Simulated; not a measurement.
# AuNaBa4O8N, PBE: a self-consistent calculation at fixed positions

Program: an electronic-structure code (development build), plane waves with its own PAW datasets. The cell is a crystal's, with a point defect. It was generated, and needn't be a real material.

## Input

Lengths are in Å, energies in eV and positions fractional. Keys for the starting density, mixing and convergence are left out.

```yaml
crystal:
  lattice:
    - [-0.150214, 5.983404, -0.021404]
    - [6.11152, -0.150214, -0.004668]
    - [2.986702, 2.94433, -8.024431]
  atoms:
    - { symbol: Au, position: [0.982507, 0.001966, 0.995948] }
    - { symbol: Na, position: [0.489458, 0.499489, 0.010508] }
    - { symbol: Ba, position: [0.627232, 0.113165, 0.752053] }
    - { symbol: Ba, position: [0.132656, 0.633617, 0.749644] }
    - { symbol: Ba, position: [0.37937, 0.863877, 0.232602] }
    - { symbol: Ba, position: [0.892488, 0.375627, 0.229192] }
    - { symbol: O, position: [0.385765, 0.331513, 0.281972] }
    - { symbol: O, position: [0.638165, 0.652477, 0.691239] }
    - { symbol: O, position: [0.234115, 0.25681, 0.507163] }
    - { symbol: O, position: [0.736408, 0.736251, 0.520794] }
    - { symbol: O, position: [0.252454, 0.239682, 0.993646] }
    - { symbol: O, position: [0.25215, 0.776036, 0.994662] }
    - { symbol: O, position: [0.767951, 0.781952, 0.972233] }
    - { symbol: O, position: [0.757332, 0.228722, 0.998222] }
    - { symbol: "N", position: [0.109443, 0.211942, 0.683119] }
kpoints:
  mp_grid: { grid: [3, 3, 3], shift: [0.0, 0.5, 0.5] }
magnetization:
  spin_polarized: false
scf:
  occupations: { method: fermi_dirac }
  lower_state_search: "off"
hamiltonian:
  pseudopotentials: { kind: paw }
  xc: pbe
basis:
  ecutwfc: 420
```

## Result

- Free energy: -43355.3268 eV per cell, -2890.3551 eV per atom (its zero depends on the PAW datasets)
- Energy extrapolated to zero smearing: -43355.1159 eV per cell
- Valence electrons: 121
- k-points at the start of the run: 14
- Spin: not polarised

Electrons near each atom are the smooth valence density's integral over a sphere (radii in Å: Au 1.40, Na 1.40, Ba 1.40, O 0.95, N 1.02). The spheres may overlap, only waves up to 11 Å⁻¹ are summed, and the values aren't ionic charges.

| Atom | Electrons |
|---|---|
| Au 1 | 18.21 |
| Na 2 | 8.68 |
| Ba 3 | 7.36 |
| Ba 4 | 7.34 |
| Ba 5 | 7.34 |
| Ba 6 | 7.33 |
| O 7 | 5.45 |
| O 8 | 5.75 |
| O 9 | 5.55 |
| O 10 | 5.70 |
| O 11 | 5.56 |
| O 12 | 5.57 |
| O 13 | 5.66 |
| O 14 | 5.60 |
| N 15 | 4.77 |

Long-wave Fourier components of the smooth valence density, as its integral over the cell times exp(-iG·r), in electrons:

| h k l | d, Å | Re | Im |
|---|---|---|---|
| 0 0 1 | 8.011 | 35.0 | 6.60 |
| 0 1 1 | 5.709 | 6.58 | 3.37 |
| 0 1 0 | 5.702 | 5.99 | -4.17 |
| 1 0 1 | 5.614 | 3.02 | 6.07 |
| 1 0 0 | 5.588 | 4.60 | -1.71 |
| 1 -1 0 | 4.382 | 23.7 | 6.02 |
| 1 1 1 | 4.169 | 25.0 | 1.96 |
| 0 1 2 | 4.024 | 13.6 | 5.27 |
| 0 1 -1 | 4.016 | 17.6 | -1.91 |
| 0 0 2 | 4.006 | 19.9 | -6.07 |
| 1 0 2 | 3.997 | 12.9 | 3.03 |
| 1 0 -1 | 3.969 | 13.9 | -2.99 |
| 1 -1 1 | 3.851 | 1.95 | 5.16 |
| 1 -1 -1 | 3.838 | 9.57 | -3.18 |

This state isn't known to be the ground state.
